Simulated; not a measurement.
# HgGeCu2S4, PBE with spin-orbit coupling: a self-consistent calculation at fixed positions

Program: an electronic-structure code (development build), plane waves with its own PAW datasets. The cell is a known structure type with other elements put in, then strained and with its atoms displaced. It was generated, and needn't be a real material.

## Input

Lengths are in Å, energies in eV and positions fractional. Keys for the starting density, mixing and convergence are left out.

```yaml
crystal:
  lattice:
    - [-0.00839, 5.519819, 0.154585]
    - [5.173089, -0.00839, -0.024108]
    - [2.605809, 2.605279, -5.129098]
  atoms:
    - { symbol: Hg, position: [0.016476, 0.991914, 0.98014] }
    - { symbol: Ge, position: [0.505541, 0.554719, 0.956377] }
    - { symbol: Cu, position: [0.288649, 0.755309, 0.485645], spin: 1, spin_axis: [0.41261, 0.41252, -0.81215] }
    - { symbol: Cu, position: [0.757398, 0.271285, 0.489898], spin: 1, spin_axis: [0.41261, 0.41252, -0.81215] }
    - { symbol: S, position: [0.59407, 0.578708, 0.278541] }
    - { symbol: S, position: [0.409935, 0.885985, 0.714011] }
    - { symbol: S, position: [0.110841, 0.132866, 0.258251] }
    - { symbol: S, position: [0.915647, 0.430538, 0.659274] }
kpoints:
  mp_grid: { grid: [4, 4, 4], shift: [0.5, 0.0, 0.0] }
magnetization:
  noncollinear: true
  spin_orbit: true
scf:
  occupations: { method: fermi_dirac }
hamiltonian:
  pseudopotentials: { kind: paw_fr }
  xc: pbe
basis:
  ecutwfc: 420
```

## Result

- Free energy: -35008.6741 eV per cell, -4376.0843 eV per atom (its zero depends on the PAW datasets)
- Energy extrapolated to zero smearing: -35008.6676 eV per cell
- Valence electrons: 96
- k-points at the start of the run: 64
- Spin: spinor wavefunctions, with every site's spin moment under 0.01 μB

Electrons near each atom are the smooth valence density's integral over a sphere (radii in Å: Hg 1.40, Ge 1.40, Cu 1.40, S 1.32). The spheres may overlap, only waves up to 11 Å⁻¹ are summed, and the values aren't ionic charges.

| Atom | Electrons |
|---|---|
| Hg 1 | 18.75 |
| Ge 2 | 13.19 |
| Cu 3 | 19.07 |
| Cu 4 | 19.39 |
| S 5 | 5.62 |
| S 6 | 5.86 |
| S 7 | 5.44 |
| S 8 | 5.59 |

Long-wave Fourier components of the smooth valence density, as its integral over the cell times exp(-iG·r), in electrons:

| h k l | d, Å | Re | Im |
|---|---|---|---|
| 0 0 1 | 5.188 | -10.6 | 1.89 |
| 1 0 0 | 4.987 | 1.19 | -1.31 |
| 1 0 1 | 4.758 | 7.05 | -3.73 |
| 0 1 1 | 4.646 | 5.99 | 4.39 |
| 0 1 0 | 4.613 | 1.95 | 4.67 |
| 1 -1 0 | 3.777 | -6.77 | 3.28 |
| 1 1 1 | 3.767 | -6.07 | 3.38 |
| 1 -1 -1 | 3.122 | 52.7 | 3.40 |
| 1 1 0 | 3.096 | 49.6 | -21.1 |
| 1 0 -1 | 3.008 | 5.77 | -1.08 |
| 1 1 2 | 3.002 | 48.8 | 11.9 |
| 1 -1 1 | 2.990 | 50.5 | -4.42 |
| 0 1 2 | 2.887 | -0.64 | 1.85 |
| 0 1 -1 | 2.863 | 7.84 | 4.00 |

This state isn't known to be the ground state.
